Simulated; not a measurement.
# Fe4Yb4Ge4, PBE: a self-consistent calculation at fixed positions

Program: an electronic-structure code (development build), plane waves with its own PAW datasets. The cell matches entry 1521961 of the Crystallography Open Database, at 1.047 times its volume per atom.

## Input

Lengths are in Å, energies in eV and positions fractional. Keys for the starting density, mixing and convergence are left out.

```yaml
crystal:
  lattice:
    - [10.77211145, 3.96477073, 0.0]
    - [5.38605572, -1.98238536, 0.0]
    - [4.15901809, 0.0, -5.40448825]
  atoms:
    - { symbol: Fe, position: [0.099645, 0.19929, 0.40795] }
    - { symbol: Fe, position: [0.599645, 0.19929, 0.40795] }
    - { symbol: Fe, position: [0.400355, 0.80071, 0.59205] }
    - { symbol: Fe, position: [0.900355, 0.80071, 0.59205] }
    - { symbol: Yb, position: [0.22025, 0.4405, 0.77764] }
    - { symbol: Yb, position: [0.72025, 0.4405, 0.77764] }
    - { symbol: Yb, position: [0.27975, 0.5595, 0.22236] }
    - { symbol: Yb, position: [0.77975, 0.5595, 0.22236] }
    - { symbol: Ge, position: [0.077485, 0.15497, 0.80533] }
    - { symbol: Ge, position: [0.577485, 0.15497, 0.80533] }
    - { symbol: Ge, position: [0.422515, 0.84503, 0.19467] }
    - { symbol: Ge, position: [0.922515, 0.84503, 0.19467] }
kpoints:
  mp_grid: { grid: [3, 5, 4], shift: [0.5, 0.5, 0.0] }
magnetization:
  spin_polarized: true
scf:
  occupations: { method: fermi_dirac, width: 0.0404 }
hamiltonian:
  pseudopotentials: { kind: paw }
  xc: pbe
basis:
  ecutwfc: 420
```

## Result

- Free energy: -90284.7818 eV per cell, -7523.7318 eV per atom (its zero depends on the PAW datasets)
- Energy extrapolated to zero smearing: -90284.7364 eV per cell
- Valence electrons: 216
- k-points at the start of the run: 31
- Spin: collinear

Electrons near each atom are the smooth valence density's integral over a sphere (radii in Å: Fe 1.40, Yb 1.40, Ge 1.40). The spheres may overlap, only waves up to 11 Å⁻¹ are summed, and the values aren't ionic charges. The spin moments are the program's own, from other spheres that don't overlap.

| Atom | Electrons | Spin moment, μB |
|---|---|---|
| Fe 1 | 15.62 | 2.14 |
| Fe 2 | 15.62 | 2.14 |
| Fe 3 | 15.62 | 2.14 |
| Fe 4 | 15.62 | 2.14 |
| Yb 5 | 22.07 | 0.10 |
| Yb 6 | 22.07 | 0.10 |
| Yb 7 | 22.07 | 0.10 |
| Yb 8 | 22.07 | 0.10 |
| Ge 9 | 13.22 | -0.04 |
| Ge 10 | 13.22 | -0.04 |
| Ge 11 | 13.22 | -0.04 |
| Ge 12 | 13.22 | -0.04 |

Long-wave Fourier components of the smooth valence density, as its integral over the cell times exp(-iG·r), in electrons:

| h k l | d, Å | Re | Im |
|---|---|---|---|
| 0 0 1 | 5.404 | -16.7 | 0.00 |
| 2 1 1 | 5.252 | 11.1 | 0.00 |
| 2 1 0 | 4.269 | -3.00 | 0.00 |
| 2 0 0 | 3.596 | -27.5 | 0.00 |
| 0 1 0 | 3.596 | -27.5 | 0.00 |
| 2 0 1 | 3.427 | 15.9 | 0.00 |
| 0 1 1 | 3.427 | 15.9 | 0.00 |
| 2 1 2 | 3.408 | -17.6 | 0.00 |
| 0 0 2 | 2.702 | -68.6 | 0.00 |
| 2 0 -1 | 2.692 | -42.3 | 0.00 |
| 0 1 -1 | 2.692 | -42.3 | 0.00 |
| 2 1 -1 | 2.654 | 54.4 | 0.00 |
| 4 1 1 | 2.653 | 86.9 | 0.00 |
| 2 2 1 | 2.653 | 86.9 | 0.00 |

This state isn't known to be the ground state.
